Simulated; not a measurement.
# Se6Al4, PBE: a self-consistent calculation at fixed positions

Program: an electronic-structure code (development build), plane waves with its own PAW datasets. The cell is strained, with displaced atoms. It was generated, and needn't be a real material.

## Input

Lengths are in Å, energies in eV and positions fractional. Keys for the starting density, mixing and convergence are left out.

```yaml
crystal:
  lattice:
    - [-0.004614, 6.81399, 0.041414]
    - [5.885212, -3.410999, -0.008079]
    - [3.795244, -0.041163, -6.411815]
  atoms:
    - { symbol: Se, position: [0.74122, 0.330959, 0.999654] }
    - { symbol: Se, position: [0.56839, 0.331111, 0.506726] }
    - { symbol: Se, position: [0.072943, 0.007974, 0.989499] }
    - { symbol: Se, position: [0.915884, 0.006632, 0.485637] }
    - { symbol: Se, position: [0.419489, 0.675752, 0.999031] }
    - { symbol: Se, position: [0.252656, 0.666468, 0.50105] }
    - { symbol: Al, position: [0.451033, 0.078271, 0.865692] }
    - { symbol: Al, position: [0.616404, 0.07462, 0.374208] }
    - { symbol: Al, position: [0.12736, 0.409966, 0.885284] }
    - { symbol: Al, position: [0.298457, 0.433885, 0.371475] }
kpoints:
  mp_grid: { grid: [3, 4, 3], shift: [0.5, 0.0, 0.5] }
magnetization:
  spin_polarized: false
scf:
  occupations: { method: gaussian, width: 0.0144 }
  lower_state_search: "off"
hamiltonian:
  pseudopotentials: { kind: paw }
  xc: pbe
basis:
  ecutwfc: 420
```

## Result

- Free energy: -34972.2157 eV per cell, -3497.2216 eV per atom (its zero depends on the PAW datasets)
- Energy extrapolated to zero smearing: -34972.2157 eV per cell
- Valence electrons: 108
- k-points at the start of the run: 19
- Spin: not polarised

Electrons near each atom are the smooth valence density's integral over a sphere (radii in Å: Se 1.40, Al 1.40). The spheres may overlap, only waves up to 11 Å⁻¹ are summed, and the values aren't ionic charges.

| Atom | Electrons |
|---|---|
| Se 1 | 15.14 |
| Se 2 | 15.22 |
| Se 3 | 15.07 |
| Se 4 | 15.03 |
| Se 5 | 15.22 |
| Se 6 | 15.22 |
| Al 7 | 2.29 |
| Al 8 | 2.24 |
| Al 9 | 2.24 |
| Al 10 | 2.29 |

Long-wave Fourier components of the smooth valence density, as its integral over the cell times exp(-iG·r), in electrons:

| h k l | d, Å | Re | Im |
|---|---|---|---|
| 0 0 1 | 6.420 | 0.07 | 0.42 |
| 1 0 0 | 5.668 | -3.33 | -2.38 |
| 1 -1 0 | 5.642 | -0.43 | 4.04 |
| 0 1 1 | 5.591 | 1.24 | -0.50 |
| 0 1 0 | 5.069 | 1.33 | -4.04 |
| 1 -1 -1 | 5.030 | -3.43 | 0.21 |
| 1 0 1 | 4.979 | 2.94 | 0.97 |
| 1 0 -1 | 3.768 | -0.32 | 1.77 |
| 1 -1 1 | 3.731 | 1.22 | -0.83 |
| 0 1 2 | 3.686 | 1.31 | 3.36 |
| 2 -1 0 | 3.407 | 37.8 | 2.93 |
| 1 -2 -1 | 3.401 | 1.77 | -35.4 |
| 1 1 1 | 3.396 | 1.05 | -36.9 |
| 0 1 -1 | 3.255 | 0.21 | 0.64 |

This state isn't known to be the ground state.
